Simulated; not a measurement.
# Ti2Ce, PBE with spin-orbit coupling: a self-consistent calculation at fixed positions

Program: an electronic-structure code (development build), plane waves with its own PAW datasets. The cell is a known structure type with other elements put in, at an estimated volume. It was generated, and needn't be a real material.

## Input

Lengths are in Å, energies in eV and positions fractional. Keys for the starting density, mixing and convergence are left out.

```yaml
crystal:
  lattice:
    - [0.0, 4.210949, 0.0]
    - [4.210949, 0.0, 0.0]
    - [2.105474, 2.105474, -5.008861]
  atoms:
    - { symbol: Ti, position: [0.75, 0.25, 0.5], spin: 1, spin_axis: [0.36133, 0.36133, -0.85959] }
    - { symbol: Ti, position: [0.25, 0.75, 0.5], spin: 1, spin_axis: [0.36133, 0.36133, -0.85959] }
    - { symbol: Ce, position: [0.0, 0.0, 0.0], spin: 1, spin_axis: [0.36133, 0.36133, -0.85959] }
kpoints:
  mp_grid: { grid: [5, 5, 4], shift: [0.5, 0.5, 0.5] }
magnetization:
  noncollinear: true
  spin_orbit: true
scf:
  occupations: { method: fermi_dirac }
hamiltonian:
  pseudopotentials: { kind: paw_fr }
  xc: pbe
basis:
  ecutwfc: 420
```

## Result

- Free energy: -11578.4130 eV per cell, -3859.4710 eV per atom (its zero depends on the PAW datasets)
- Energy extrapolated to zero smearing: -11578.2375 eV per cell
- Valence electrons: 36
- k-points at the start of the run: 30
- Spin: spinor wavefunctions
- Total spin moment of the cell: about (0.1, 0.1, -0.9) μB

Electrons near each atom are the smooth valence density's integral over a sphere (radii in Å: Ti 1.40, Ce 1.40). The spheres may overlap, only waves up to 11 Å⁻¹ are summed, and the values aren't ionic charges. The spin moments are the program's own, under a smooth weight round each atom that overlaps its neighbours', so an atom can show some of a neighbour's spin and they needn't add up to the total.

| Atom | Electrons | Spin moment (x, y, z), μB |
|---|---|---|
| Ti 1 | 10.66 | 0.01, 0.01, -0.12 |
| Ti 2 | 10.66 | 0.01, 0.01, -0.12 |
| Ce 3 | 9.35 | 0.02, 0.02, -0.41 |

Long-wave Fourier components of the smooth valence density, as its integral over the cell times exp(-iG·r), in electrons:

| h k l | d, Å | Re | Im |
|---|---|---|---|
| 0 0 1 | 5.009 | -11.4 | 0.00 |
| 0 1 0 | 3.882 | 6.44 | 0.00 |
| 1 0 0 | 3.882 | 6.44 | 0.00 |
| 0 1 1 | 3.882 | 6.44 | 0.00 |
| 1 0 1 | 3.882 | 6.44 | 0.00 |
| 1 -1 0 | 2.978 | -9.67 | 0.00 |
| 1 1 1 | 2.978 | -9.67 | 0.00 |
| 0 1 -1 | 2.616 | 3.42 | 0.00 |
| 1 0 -1 | 2.616 | 3.42 | 0.00 |
| 0 1 2 | 2.616 | 3.42 | 0.00 |
| 1 0 2 | 2.616 | 3.42 | 0.00 |
| 1 1 0 | 2.559 | 16.0 | 0.00 |
| 1 -1 1 | 2.559 | 16.0 | 0.00 |
| 1 -1 -1 | 2.559 | 16.0 | 0.00 |

This state isn't known to be the ground state. An open f shell has many self-consistent states, and a run often ends in a higher one.
